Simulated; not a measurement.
# Rb3F6Br, a composed functional: a self-consistent calculation at fixed positions

Program: an electronic-structure code (development build), plane waves with its own PAW datasets. The cell is disordered. It was generated, and needn't be a real material.

## Input

Lengths are in Å, energies in eV and positions fractional. Keys for the starting density, mixing and convergence are left out.

```yaml
crystal:
  lattice:
    - [5.36461, 0.389499, -0.376422]
    - [0.110147, 5.590525, 1.082286]
    - [0.667841, 0.441506, 7.394194]
  atoms:
    - { symbol: Rb, position: [0.520436, 0.667779, 0.60259] }
    - { symbol: F, position: [0.876224, 0.095953, 0.418372] }
    - { symbol: F, position: [0.167393, 0.96847, 0.349034] }
    - { symbol: Rb, position: [0.754463, 0.168788, 0.037631] }
    - { symbol: Rb, position: [0.220256, 0.602765, 0.1477] }
    - { symbol: F, position: [0.020716, 0.407105, 0.649728] }
    - { symbol: F, position: [0.258384, 0.142326, 0.988423] }
    - { symbol: F, position: [0.679485, 0.410317, 0.329005] }
    - { symbol: F, position: [0.249957, 0.286811, 0.510649] }
    - { symbol: Br, position: [0.010498, 0.95367, 0.704666] }
kpoints:
  mp_grid: { grid: [4, 3, 3], shift: [0.5, 0.0, 0.5] }
magnetization:
  spin_polarized: false
scf:
  occupations: { method: gaussian, width: 0.0181 }
  lower_state_search: "off"
hamiltonian:
  pseudopotentials: { kind: paw }
  xc: { exchange: { b88: 0.49, pbe: 0.51 }, correlation: vwn5 }
total_charge: 1
basis:
  ecutwfc: 420
```

## Result

- Free energy: -17685.3707 eV per cell, -1768.5371 eV per atom (its zero depends on the PAW datasets)
- Energy extrapolated to zero smearing: -17685.3682 eV per cell
- Valence electrons: 75
- k-points at the start of the run: 18
- Spin: not polarised

Electrons near each atom are the smooth valence density's integral over a sphere (radii in Å: Rb 1.40, F 0.96, Br 1.40). The spheres may overlap, only waves up to 11 Å⁻¹ are summed, and the values aren't ionic charges.

| Atom | Electrons |
|---|---|
| Rb 1 | 7.44 |
| F 2 | 6.44 |
| F 3 | 6.51 |
| Rb 4 | 7.46 |
| Rb 5 | 7.43 |
| F 6 | 6.47 |
| F 7 | 6.57 |
| F 8 | 6.52 |
| F 9 | 6.46 |
| Br 10 | 5.72 |

Long-wave Fourier components of the smooth valence density, as its integral over the cell times exp(-iG·r), in electrons:

| h k l | d, Å | Re | Im |
|---|---|---|---|
| 0 0 1 | 7.203 | -12.8 | -6.00 |
| 0 1 0 | 5.501 | 2.92 | -15.6 |
| 1 0 0 | 5.376 | 11.0 | -8.65 |
| 0 1 1 | 5.012 | 1.32 | -1.91 |
| 1 0 1 | 4.319 | -3.17 | 1.12 |
| 1 0 -1 | 4.298 | -4.67 | -3.68 |
| 1 1 0 | 3.994 | 12.1 | -8.32 |
| 0 1 -1 | 3.928 | 6.84 | 1.36 |
| 1 1 1 | 3.802 | 0.41 | -4.98 |
| 1 -1 0 | 3.712 | 6.19 | 4.29 |
| 0 0 2 | 3.602 | 9.12 | -4.15 |
| 1 -1 -1 | 3.544 | -2.27 | -9.31 |
| 0 1 2 | 3.428 | 13.6 | 0.01 |
| 1 1 -1 | 3.249 | -4.52 | 21.0 |

This state isn't known to be the ground state.
